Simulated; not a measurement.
# Ir2Si2Mn, PBE +U: a self-consistent calculation at fixed positions

Program: an electronic-structure code (development build), plane waves with its own PAW datasets. The cell is a known structure type with other elements put in, then strained and with its atoms displaced. It was generated, and needn't be a real material.

## Input

Lengths are in Å, energies in eV and positions fractional. Keys for the starting density, mixing and convergence are left out.

```yaml
crystal:
  lattice:
    - [-0.02171, 3.368897, -0.016821]
    - [3.371298, -0.02171, -0.014874]
    - [1.70647, 1.709417, -7.189508]
  atoms:
    - { symbol: Ir, position: [0.347175, 0.45208, 0.276507], spin: 1.0 }
    - { symbol: Ir, position: [0.648396, 0.708537, 0.739133], spin: 1.0 }
    - { symbol: Si, position: [0.770432, 0.237289, 0.457307] }
    - { symbol: Si, position: [0.221311, 0.703404, 0.531968] }
    - { symbol: Mn, position: [0.998736, 0.030993, 0.981532], spin: 4.5 }
kpoints:
  mp_grid: { grid: [6, 6, 3], shift: [0.5, 0.0, 0.0] }
magnetization:
  spin_polarized: true
scf:
  occupations: { method: cold, width: 0.1664 }
hamiltonian:
  pseudopotentials: { kind: paw }
  xc: pbe
  hubbard:
    sites: [{ species: Mn, l: d, u_eff: 2.19 }]
    projectors: all-electron-ortho-atomic
basis:
  ecutwfc: 420
```

## Result

- Free energy: -29039.2788 eV per cell, -5807.8558 eV per atom (its zero depends on the PAW datasets)
- Energy extrapolated to zero smearing: -29039.2817 eV per cell
- Valence electrons: 57
- k-points at the start of the run: 54
- Spin: collinear
- Total spin moment of the cell: about 4.6 μB

Electrons near each atom are the smooth valence density's integral over a sphere (radii in Å: Ir 1.40, Si 1.40, Mn 1.40). The spheres may overlap, only waves up to 11 Å⁻¹ are summed, and the values aren't ionic charges. The spin moments are the program's own, from other spheres that don't overlap.

| Atom | Electrons | Spin moment, μB |
|---|---|---|
| Ir 1 | 16.40 | -0.01 |
| Ir 2 | 16.19 | 0.01 |
| Si 3 | 4.72 | 0.00 |
| Si 4 | 4.56 | 0.00 |
| Mn 5 | 13.77 | 4.43 |

Eigenvalues of the Hubbard occupation matrices (spin up; spin down):

- Mn 5 3d: 0.98 0.98 0.99 1.00 1.00; 0.04 0.04 0.08 0.09 0.10

Long-wave Fourier components of the smooth valence density, as its integral over the cell times exp(-iG·r), in electrons:

| h k l | d, Å | Re | Im |
|---|---|---|---|
| 0 0 1 | 7.173 | 3.92 | 1.58 |
| 0 0 2 | 3.587 | -8.61 | 5.08 |
| 0 1 1 | 3.288 | -1.21 | 6.33 |
| 1 0 1 | 3.287 | -5.03 | 1.93 |
| 0 1 0 | 3.275 | -2.75 | 5.07 |
| 1 0 0 | 3.272 | -1.33 | -0.07 |
| 1 0 2 | 2.767 | 22.9 | 1.08 |
| 0 1 2 | 2.767 | 23.1 | -8.29 |
| 0 1 -1 | 2.744 | 22.9 | -9.31 |
| 1 0 -1 | 2.741 | 24.9 | -0.02 |
| 1 -1 0 | 2.398 | 20.8 | 9.38 |
| 0 0 3 | 2.391 | 13.4 | 2.09 |
| 1 1 1 | 2.368 | 20.7 | -8.48 |
| 1 -1 1 | 2.275 | 8.87 | 2.68 |

This state isn't known to be the ground state.
